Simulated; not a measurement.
# Hf2Ni, r2SCAN: a self-consistent calculation at fixed positions

Program: an electronic-structure code (development build), plane waves with its own PAW datasets. The cell is a known structure type with other elements put in, at an estimated volume. It was generated, and needn't be a real material.

## Input

Lengths are in Å, energies in eV and positions fractional. Keys for the starting density, mixing and convergence are left out.

```yaml
crystal:
  lattice:
    - [0.0, 3.100838, 0.0]
    - [3.100838, 0.0, 0.0]
    - [1.550419, 1.550419, -5.446058]
  atoms:
    - { symbol: Hf, position: [0.34, 0.34, 0.32] }
    - { symbol: Hf, position: [0.66, 0.66, 0.68] }
    - { symbol: Ni, position: [0.0, 0.0, 0.0] }
kpoints:
  mp_grid: { grid: [6, 6, 4], shift: [0.0, 0.0, 0.0] }
magnetization:
  spin_polarized: false
scf:
  occupations: { method: methfessel_paxton, width: 0.1944 }
  lower_state_search: "off"
hamiltonian:
  pseudopotentials: { kind: paw }
  xc: r2scan
basis:
  ecutwfc: 500
```

## Result

- Free energy: -37312.0539 eV per cell, -12437.3513 eV per atom (its zero depends on the PAW datasets)
- Energy extrapolated to zero smearing: -37312.0526 eV per cell
- Valence electrons: 70
- k-points at the start of the run: 47
- Spin: not polarised

Electrons near each atom are the smooth valence density's integral over a sphere (radii in Å: Hf 1.40, Ni 1.38). The spheres may overlap, only waves up to 11 Å⁻¹ are summed, and the values aren't ionic charges.

| Atom | Electrons |
|---|---|
| Hf 1 | 24.10 |
| Hf 2 | 24.10 |
| Ni 3 | 17.71 |

Long-wave Fourier components of the smooth valence density, as the integral over the cell of the density times exp(-iG·r), in electrons:

| h k l | d, Å | Re | Im |
|---|---|---|---|
| 0 0 1 | 5.446 | -2.92 | 0.00 |
| 0 1 0 | 2.982 | -4.92 | 0.00 |
| 0 1 1 | 2.982 | -4.92 | 0.00 |
| 1 0 0 | 2.982 | -4.92 | 0.00 |
| 1 0 1 | 2.982 | -4.92 | 0.00 |
| 0 0 2 | 2.723 | -7.62 | 0.00 |
| 0 1 2 | 2.358 | 40.4 | 0.00 |
| 0 1 -1 | 2.358 | 40.4 | 0.00 |
| 1 0 2 | 2.358 | 40.4 | 0.00 |
| 1 0 -1 | 2.358 | 40.4 | 0.00 |
| 1 1 1 | 2.193 | 38.0 | 0.00 |
| 1 -1 0 | 2.193 | 38.0 | 0.00 |
| 1 1 0 | 2.034 | 0.12 | 0.00 |
| 1 1 2 | 2.034 | 0.12 | 0.00 |

This state isn't known to be the ground state. Spin polarisation was switched off, and a magnetic state may lie much lower.
